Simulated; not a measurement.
# PSn, a composed functional: a self-consistent calculation at fixed positions

Program: an electronic-structure code (development build), plane waves with its own PAW datasets. The cell is a known structure type with other elements put in, at an estimated volume. It was generated, and needn't be a real material.

## Input

Lengths are in Å, energies in eV and positions fractional. Keys for the starting density, mixing and convergence are left out.

```yaml
crystal:
  lattice:
    - [0.0, 3.754756, 0.0]
    - [3.754756, 0.0, 0.0]
    - [1.877378, 1.877378, -2.956447]
  atoms:
    - { symbol: P, position: [0.427, 0.427, 0.146] }
    - { symbol: Sn, position: [0.0, 0.0, 0.0] }
kpoints:
  mp_grid: { grid: [6, 6, 6], shift: [0.0, 0.0, 0.5] }
magnetization:
  spin_polarized: false
scf:
  occupations: { method: fermi_dirac }
  lower_state_search: "off"
hamiltonian:
  pseudopotentials: { kind: paw }
  xc:
    exchange: { pbe: { weight: 1.0, kappa: 0.894, mu: 0.2018 } }
    correlation: pbesol
basis:
  ecutwfc: 420
```

## Result

- Free energy: -6775.5716 eV per cell, -3387.7858 eV per atom (its zero depends on the PAW datasets)
- Energy extrapolated to zero smearing: -6775.5640 eV per cell
- Valence electrons: 19
- k-points at the start of the run: 28
- Spin: not polarised

Electrons near each atom are the smooth valence density's integral over a sphere (radii in Å: P 1.39, Sn 1.40). The spheres may overlap, only waves up to 11 Å⁻¹ are summed, and the values aren't ionic charges.

| Atom | Electrons |
|---|---|
| P 1 | 4.59 |
| Sn 2 | 12.32 |

Long-wave Fourier components of the smooth valence density, as its integral over the cell times exp(-iG·r), in electrons:

| h k l | d, Å | Re | Im |
|---|---|---|---|
| 0 1 0 | 3.170 | 6.71 | -0.89 |
| 0 1 1 | 3.170 | 6.71 | 0.89 |
| 1 0 0 | 3.170 | 6.71 | -0.89 |
| 1 0 1 | 3.170 | 6.71 | 0.89 |
| 0 0 1 | 2.956 | 9.10 | -1.43 |
| 1 1 1 | 2.655 | 8.59 | 0.00 |
| 1 -1 0 | 2.655 | 8.59 | 0.00 |
| 1 1 0 | 1.975 | 5.28 | 0.20 |
| 1 1 2 | 1.975 | 5.28 | -0.20 |
| 1 -1 1 | 1.975 | 5.28 | -0.20 |
| 1 -1 -1 | 1.975 | 5.28 | 0.20 |
| 0 2 1 | 1.877 | 4.88 | 0.00 |
| 2 0 1 | 1.877 | 4.88 | 0.00 |
| 0 1 2 | 1.745 | 4.26 | -0.06 |

This state isn't known to be the ground state.
